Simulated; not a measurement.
# Os2GdSi2, LDA: a self-consistent calculation at fixed positions

Program: an electronic-structure code (development build), plane waves with its own PAW datasets. The cell is a known structure type with other elements put in, then strained and with its atoms displaced. It was generated, and needn't be a real material.

## Input

Lengths are in Å, energies in eV and positions fractional. Keys for the starting density, mixing and convergence are left out.

```yaml
crystal:
  lattice:
    - [0.000376, 4.169732, -0.002161]
    - [4.167362, 0.000376, 0.002357]
    - [2.08113, 2.087566, -4.843521]
  atoms:
    - { symbol: Os, position: [0.786896, 0.251968, 0.498288], spin: 2, spin_axis: [-0.63588, 0.62452, 0.45347] }
    - { symbol: Os, position: [0.252562, 0.736315, 0.494146], spin: 2, spin_axis: [0.90794, -0.31106, -0.28087] }
    - { symbol: Gd, position: [0.963622, 0.983455, 0.006321], spin: 7, spin_axis: [0.50518, 0.34829, -0.78961] }
    - { symbol: Si, position: [0.41337, 0.380354, 0.234376] }
    - { symbol: Si, position: [0.5981, 0.643779, 0.754583] }
kpoints:
  mp_grid: { grid: [5, 5, 4], shift: [0.5, 0.0, 0.0] }
magnetization:
  noncollinear: true
  spin_orbit: false
scf:
  occupations: { method: fermi_dirac }
hamiltonian:
  pseudopotentials: { kind: paw }
  xc: lda
basis:
  ecutwfc: 420
```

## Result

- Free energy: -32584.3113 eV per cell, -6516.8623 eV per atom (its zero depends on the PAW datasets)
- Energy extrapolated to zero smearing: -32584.2536 eV per cell
- Valence electrons: 58
- k-points at the start of the run: 100
- Spin: spinor wavefunctions
- Total spin moment of the cell: about (3.6, 2.5, -5.6) μB

Electrons near each atom are the smooth valence density's integral over a sphere (radii in Å: Os 1.40, Gd 1.40, Si 1.40). The spheres may overlap, only waves up to 11 Å⁻¹ are summed, and the values aren't ionic charges. The spin moments are the program's own, under a smooth weight round each atom that overlaps its neighbours', so an atom can show some of a neighbour's spin and they needn't add up to the total.

| Atom | Electrons | Spin moment (x, y, z), μB |
|---|---|---|
| Os 1 | 15.08 | 0.00, 0.00, -0.01 |
| Os 2 | 15.09 | 0.00, 0.00, 0.00 |
| Gd 3 | 15.79 | 3.35, 2.31, -5.24 |
| Si 4 | 4.05 | 0.00, 0.00, 0.00 |
| Si 5 | 4.05 | 0.00, 0.00, 0.00 |

Long-wave Fourier components of the smooth valence density, as its integral over the cell times exp(-iG·r), in electrons:

| h k l | d, Å | Re | Im |
|---|---|---|---|
| 0 0 1 | 4.844 | -11.1 | -1.16 |
| 1 0 1 | 3.831 | 7.36 | 2.65 |
| 0 1 0 | 3.830 | 8.84 | 1.45 |
| 1 0 0 | 3.829 | 11.4 | 2.67 |
| 0 1 1 | 3.827 | 11.0 | 1.01 |
| 1 1 1 | 2.948 | -5.72 | 3.94 |
| 1 -1 0 | 2.947 | -5.43 | 4.28 |
| 1 0 2 | 2.554 | 11.8 | 1.20 |
| 0 1 -1 | 2.554 | 10.2 | 1.17 |
| 1 0 -1 | 2.552 | 7.77 | 2.52 |
| 0 1 2 | 2.551 | 8.47 | 0.11 |
| 1 -1 1 | 2.519 | 23.1 | -1.32 |
| 1 1 0 | 2.518 | 22.9 | 1.56 |
| 1 1 2 | 2.518 | 22.9 | 1.62 |

This state isn't known to be the ground state.
